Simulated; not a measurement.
# Ga2H2Sr, PBE0 with spin-orbit coupling: a self-consistent calculation at fixed positions

Program: an electronic-structure code (development build), plane waves with its own PAW datasets. The cell is strained, with displaced atoms. It was generated, and needn't be a real material.

## Input

Lengths are in Å, energies in eV and positions fractional. Keys for the starting density, mixing and convergence are left out.

```yaml
crystal:
  lattice:
    - [2.180584, 3.801365, -0.009241]
    - [-2.179251, 3.800595, -0.008432]
    - [-0.000866, -0.010914, 4.691091]
  atoms:
    - { symbol: Ga, position: [0.342203, 0.324624, 0.475183] }
    - { symbol: Ga, position: [0.634094, 0.684873, 0.523404] }
    - { symbol: H, position: [0.334374, 0.371508, 0.105149] }
    - { symbol: H, position: [0.655011, 0.666902, 0.904418] }
    - { symbol: Sr, position: [0.004734, 2.0e-06, 0.00177] }
kpoints:
  mp_grid: { grid: [3, 3, 2], shift: [0, 0, 0] }
magnetization:
  noncollinear: true
  spin_orbit: true
scf:
  occupations: { method: fermi_dirac }
hamiltonian:
  pseudopotentials: { kind: paw_fr }
  xc: pbe0
basis:
  ecutwfc: 420
```

## Result

The hybrid ran on the mesh above. Its free energy and density were then corrected to a 5×5×4 mesh, by adding the change that a PBE run showed between the two meshes.

- Free energy: -11145.3422 eV per cell, -2229.0684 eV per atom (its zero depends on the PAW datasets)
- Valence electrons: 38
- k-points at the start of the run: 10
- Spin: spinor wavefunctions, with every site's spin moment under 0.01 μB

Electrons near each atom are the smooth valence density's integral over a sphere (radii in Å: Ga 1.40, H 0.66, Sr 1.40). The spheres may overlap, only waves up to 11 Å⁻¹ are summed, and the values aren't ionic charges.

| Atom | Electrons |
|---|---|
| Ga 1 | 12.23 |
| Ga 2 | 12.20 |
| H 3 | 0.66 |
| H 4 | 0.65 |
| Sr 5 | 8.00 |

Long-wave Fourier components of the smooth valence density, as its integral over the cell times exp(-iG·r), in electrons:

| h k l | d, Å | Re | Im |
|---|---|---|---|
| 0 0 1 | 4.691 | -13.5 | -0.21 |
| 1 1 0 | 3.801 | -4.14 | -0.54 |
| 1 0 0 | 3.783 | -7.42 | -1.13 |
| 0 1 0 | 3.781 | -3.85 | 0.38 |
| 1 1 -1 | 2.960 | 9.10 | 0.21 |
| 1 0 -1 | 2.948 | 17.6 | 0.84 |
| 0 1 -1 | 2.947 | 14.5 | -0.28 |
| 1 1 1 | 2.946 | 15.5 | 0.31 |
| 0 1 1 | 2.941 | 8.24 | 0.03 |
| 1 0 1 | 2.941 | 11.8 | 0.49 |
| 0 0 2 | 2.345 | 18.6 | 0.04 |
| 2 1 0 | 2.191 | 18.3 | 1.51 |
| 1 2 0 | 2.191 | 18.5 | -0.08 |
| 1 -1 0 | 2.180 | 18.1 | 1.57 |

This state isn't known to be the ground state.
